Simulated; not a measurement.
# N3SrSc, CAM-B3LYP: a self-consistent calculation at fixed positions

Program: an electronic-structure code (development build), plane waves with its own PAW datasets. The cell is a known structure type with other elements put in, at an estimated volume. It was generated, and needn't be a real material.

## Input

Lengths are in Å, energies in eV and positions fractional. Keys for the starting density, mixing and convergence are left out.

```yaml
crystal:
  lattice:
    - [4.165594, 0.0, 0.0]
    - [0.0, 4.165594, 0.0]
    - [0.0, 0.0, 4.165594]
  atoms:
    - { symbol: "N", position: [0.5, 0.0, 0.0] }
    - { symbol: "N", position: [0.0, 0.5, 0.0] }
    - { symbol: "N", position: [0.0, 0.0, 0.5] }
    - { symbol: Sr, position: [0.5, 0.5, 0.5] }
    - { symbol: Sc, position: [0.0, 0.0, 0.0] }
kpoints:
  mp_grid: { grid: [3, 3, 3], shift: [0, 0, 0] }
magnetization:
  spin_polarized: false
scf:
  occupations: { method: fermi_dirac }
hamiltonian:
  pseudopotentials: { kind: paw }
  xc: cam_b3lyp
basis:
  ecutwfc: 420
```

## Result

The hybrid ran on the mesh above. Its free energy and density were then corrected to a 4×4×4 mesh, by adding the change that a BLYP run showed between the two meshes.

- Free energy: -6853.6315 eV per cell, -1370.7263 eV per atom (its zero depends on the PAW datasets)
- Valence electrons: 36
- k-points at the start of the run: 4
- Spin: not polarised

Electrons near each atom are the smooth valence density's integral over a sphere (radii in Å: N 1.02, Sr 1.40, Sc 1.40). The spheres may overlap, only waves up to 11 Å⁻¹ are summed, and the values aren't ionic charges.

| Atom | Electrons |
|---|---|
| N 1 | 4.60 |
| N 2 | 4.60 |
| N 3 | 4.60 |
| Sr 4 | 7.99 |
| Sc 5 | 10.46 |

Long-wave Fourier components of the smooth valence density, as its integral over the cell times exp(-iG·r), in electrons:

| h k l | d, Å | Re | Im |
|---|---|---|---|
| 0 0 1 | 4.166 | 5.78 | 0.00 |
| 0 1 0 | 4.166 | 5.78 | 0.00 |
| 1 0 0 | 4.166 | 5.78 | 0.00 |
| 0 1 1 | 2.946 | 7.43 | 0.00 |
| 0 1 -1 | 2.946 | 7.43 | 0.00 |
| 1 0 1 | 2.946 | 7.43 | 0.00 |
| 1 0 -1 | 2.946 | 7.43 | 0.00 |
| 1 1 0 | 2.946 | 7.43 | 0.00 |
| 1 -1 0 | 2.946 | 7.43 | 0.00 |
| 1 1 1 | 2.405 | -6.26 | 0.00 |
| 1 1 -1 | 2.405 | -6.26 | 0.00 |
| 1 -1 1 | 2.405 | -6.26 | 0.00 |
| 1 -1 -1 | 2.405 | -6.26 | 0.00 |
| 0 0 2 | 2.083 | 13.3 | 0.00 |

This state isn't known to be the ground state.
